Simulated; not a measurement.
# Fe4C4O12, PBE +U: a self-consistent calculation at fixed positions

Program: an electronic-structure code (development build), plane waves with its own PAW datasets. The cell matches entry 9014944 of the Crystallography Open Database, at 1.001 times its volume per atom.

## Input

Lengths are in Å, energies in eV and positions fractional. Keys for the starting density, mixing and convergence are left out.

```yaml
crystal:
  lattice:
    - [4.51574658, 2.60716839, 8.89678106]
    - [-2.25787329, 1.3035842, 4.44839053]
    - [0.0, -2.60716839, 4.44839053]
  atoms:
    - { symbol: Fe, position: [0.0, 0.0, 0.0], spin: 4.0 }
    - { symbol: Fe, position: [0.5, 0.0, 0.0], spin: 4.0 }
    - { symbol: Fe, position: [0.25, 0.5, 0.5], spin: -4.0 }
    - { symbol: Fe, position: [0.75, 0.5, 0.5], spin: -4.0 }
    - { symbol: C, position: [0.125, 0.25, 0.25] }
    - { symbol: C, position: [0.625, 0.25, 0.25] }
    - { symbol: C, position: [0.375, 0.75, 0.75] }
    - { symbol: C, position: [0.875, 0.75, 0.75] }
    - { symbol: O, position: [0.264, 0.972, 0.25] }
    - { symbol: O, position: [0.764, 0.972, 0.25] }
    - { symbol: O, position: [0.125, 0.528, 0.972] }
    - { symbol: O, position: [0.625, 0.528, 0.972] }
    - { symbol: O, position: [0.486, 0.25, 0.528] }
    - { symbol: O, position: [0.986, 0.25, 0.528] }
    - { symbol: O, position: [0.236, 0.028, 0.75] }
    - { symbol: O, position: [0.736, 0.028, 0.75] }
    - { symbol: O, position: [0.375, 0.472, 0.028] }
    - { symbol: O, position: [0.875, 0.472, 0.028] }
    - { symbol: O, position: [0.014, 0.75, 0.472] }
    - { symbol: O, position: [0.514, 0.75, 0.472] }
kpoints:
  mp_grid: { grid: [3, 5, 5], shift: [0.0, 0.0, 0.0] }
magnetization:
  spin_polarized: true
scf:
  occupations: { method: fermi_dirac }
hamiltonian:
  pseudopotentials: { kind: paw }
  xc: pbe
  hubbard:
    projectors: all-electron-ortho-atomic
    sites: [{ species: Fe, l: d, u_eff: 5.86 }]
basis:
  ecutwfc: 420
```

## Result

- Free energy: -25719.3572 eV per cell, -1285.9679 eV per atom (its zero depends on the PAW datasets)
- Energy extrapolated to zero smearing: -25719.3572 eV per cell
- Valence electrons: 152
- k-points at the start of the run: 38
- Spin: collinear
- Total spin moment of the cell: about 0.0 μB

Electrons near each atom are the smooth valence density's integral over a sphere (radii in Å: Fe 1.40, C 1.06, O 0.95). The spheres may overlap, only waves up to 11 Å⁻¹ are summed, and the values aren't ionic charges. The spin moments are the program's own, from other spheres that don't overlap.

| Atom | Electrons | Spin moment, μB |
|---|---|---|
| Fe 1 | 16.17 | 3.35 |
| Fe 2 | 16.17 | 3.35 |
| Fe 3 | 16.17 | -3.35 |
| Fe 4 | 16.17 | -3.35 |
| C 5 | 6.39 | 0.00 |
| C 6 | 6.39 | 0.00 |
| C 7 | 6.39 | 0.00 |
| C 8 | 6.39 | 0.00 |
| O 9 | 6.13 | 0.00 |
| O 10 | 6.13 | 0.00 |
| O 11 | 6.13 | 0.00 |
| O 12 | 6.13 | 0.00 |
| O 13 | 6.13 | 0.00 |
| O 14 | 6.13 | 0.00 |
| O 15 | 6.13 | 0.00 |
| O 16 | 6.13 | 0.00 |
| O 17 | 6.13 | 0.00 |
| O 18 | 6.13 | 0.00 |
| O 19 | 6.13 | 0.00 |
| O 20 | 6.13 | 0.00 |

Long-wave Fourier components of the smooth valence density, as its integral over the cell times exp(-iG·r), in electrons:

| h k l | d, Å | Re | Im |
|---|---|---|---|
| 0 0 1 | 3.753 | -0.06 | 0.00 |
| 0 1 0 | 3.753 | 0.06 | 0.00 |
| 2 1 0 | 3.374 | 26.7 | 0.00 |
| 2 0 1 | 3.374 | 26.7 | 0.00 |
| 0 1 1 | 3.374 | 26.5 | 0.00 |
| 2 1 2 | 2.538 | 58.0 | 0.00 |
| 2 2 1 | 2.538 | 58.0 | 0.00 |
| 4 1 1 | 2.538 | 58.0 | 0.00 |
| 0 1 -1 | 2.258 | 24.7 | 0.00 |
| 2 0 -1 | 2.258 | 24.5 | 0.00 |
| 2 -1 0 | 2.258 | 24.5 | 0.00 |
| 4 2 2 | 2.224 | -10.0 | 0.00 |
| 4 2 1 | 2.204 | 0.41 | 0.00 |
| 4 1 2 | 2.204 | -0.41 | 0.00 |

This state isn't known to be the ground state.
